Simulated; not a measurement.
# O6B2La2CdBa2, PBE: a self-consistent calculation at fixed positions

Program: an electronic-structure code (development build), plane waves with its own PAW datasets. The cell is a stack of two films. It was generated, and needn't be a real material.

## Input

Lengths are in Å, energies in eV and positions fractional. Keys for the starting density, mixing and convergence are left out.

```yaml
crystal:
  lattice:
    - [4.258672, -0.011371, -0.017332]
    - [0.012579, -4.698389, -0.009654]
    - [-0.056293, 0.028347, 13.840227]
  atoms:
    - { symbol: O, position: [0.842653, 0.248736, 0.416001] }
    - { symbol: O, position: [0.583716, 0.746667, 0.057111] }
    - { symbol: B, position: [0.589656, 0.220392, 0.353205] }
    - { symbol: B, position: [0.830937, 0.749239, 0.123933] }
    - { symbol: La, position: [0.433535, 0.238627, 0.129294] }
    - { symbol: La, position: [0.98418, 0.748919, 0.347503] }
    - { symbol: O, position: [0.452906, 0.016112, 0.325853] }
    - { symbol: O, position: [0.943309, 0.520277, 0.156937] }
    - { symbol: O, position: [0.963315, 0.978974, 0.148423] }
    - { symbol: O, position: [0.486469, 0.464898, 0.317592] }
    - { symbol: Cd, position: [0.362045, 0.343987, 0.735537] }
    - { symbol: Ba, position: [0.863794, 0.84589, 0.878288] }
    - { symbol: Ba, position: [0.826108, 0.889976, 0.606197] }
kpoints:
  mp_grid: { grid: [4, 4, 2], shift: [0.5, 0.5, 0.0] }
magnetization:
  spin_polarized: false
scf:
  occupations: { method: fermi_dirac }
  lower_state_search: "off"
hamiltonian:
  pseudopotentials: { kind: paw }
  xc: pbe
basis:
  ecutwfc: 420
```

## Result

- Free energy: -36382.5906 eV per cell, -2798.6608 eV per atom (its zero depends on the PAW datasets)
- Energy extrapolated to zero smearing: -36382.5247 eV per cell
- Valence electrons: 104
- k-points at the start of the run: 16
- Spin: not polarised

Electrons near each atom are the smooth valence density's integral over a sphere (radii in Å: O 0.95, B 1.15, La 1.40, Cd 1.40, Ba 1.40). The spheres may overlap, only waves up to 11 Å⁻¹ are summed, and the values aren't ionic charges.

| Atom | Electrons |
|---|---|
| O 1 | 5.82 |
| O 2 | 5.82 |
| B 3 | 6.65 |
| B 4 | 6.48 |
| La 5 | 8.14 |
| La 6 | 8.15 |
| O 7 | 6.09 |
| O 8 | 5.99 |
| O 9 | 6.00 |
| O 10 | 5.93 |
| Cd 11 | 18.70 |
| Ba 12 | 7.34 |
| Ba 13 | 7.36 |

Long-wave Fourier components of the smooth valence density, as its integral over the cell times exp(-iG·r), in electrons:

| h k l | d, Å | Re | Im |
|---|---|---|---|
| 0 0 1 | 13.840 | 1.16 | -13.9 |
| 0 0 2 | 6.920 | -24.0 | -4.26 |
| 0 1 0 | 4.698 | -0.57 | -5.52 |
| 0 0 3 | 4.613 | 7.66 | -25.2 |
| 0 1 -1 | 4.455 | -7.71 | 11.7 |
| 0 1 1 | 4.443 | 6.98 | 2.75 |
| 1 0 0 | 4.258 | -6.49 | 5.42 |
| 1 0 -1 | 4.080 | -11.7 | 5.72 |
| 1 0 1 | 4.061 | 10.1 | -5.43 |
| 0 1 -2 | 3.894 | 11.0 | 13.6 |
| 0 1 2 | 3.880 | 9.58 | 15.2 |
| 1 0 -2 | 3.640 | 11.4 | 17.2 |
| 1 0 2 | 3.614 | 8.51 | 15.1 |
| 0 0 4 | 3.460 | -17.7 | -3.73 |

This state isn't known to be the ground state.
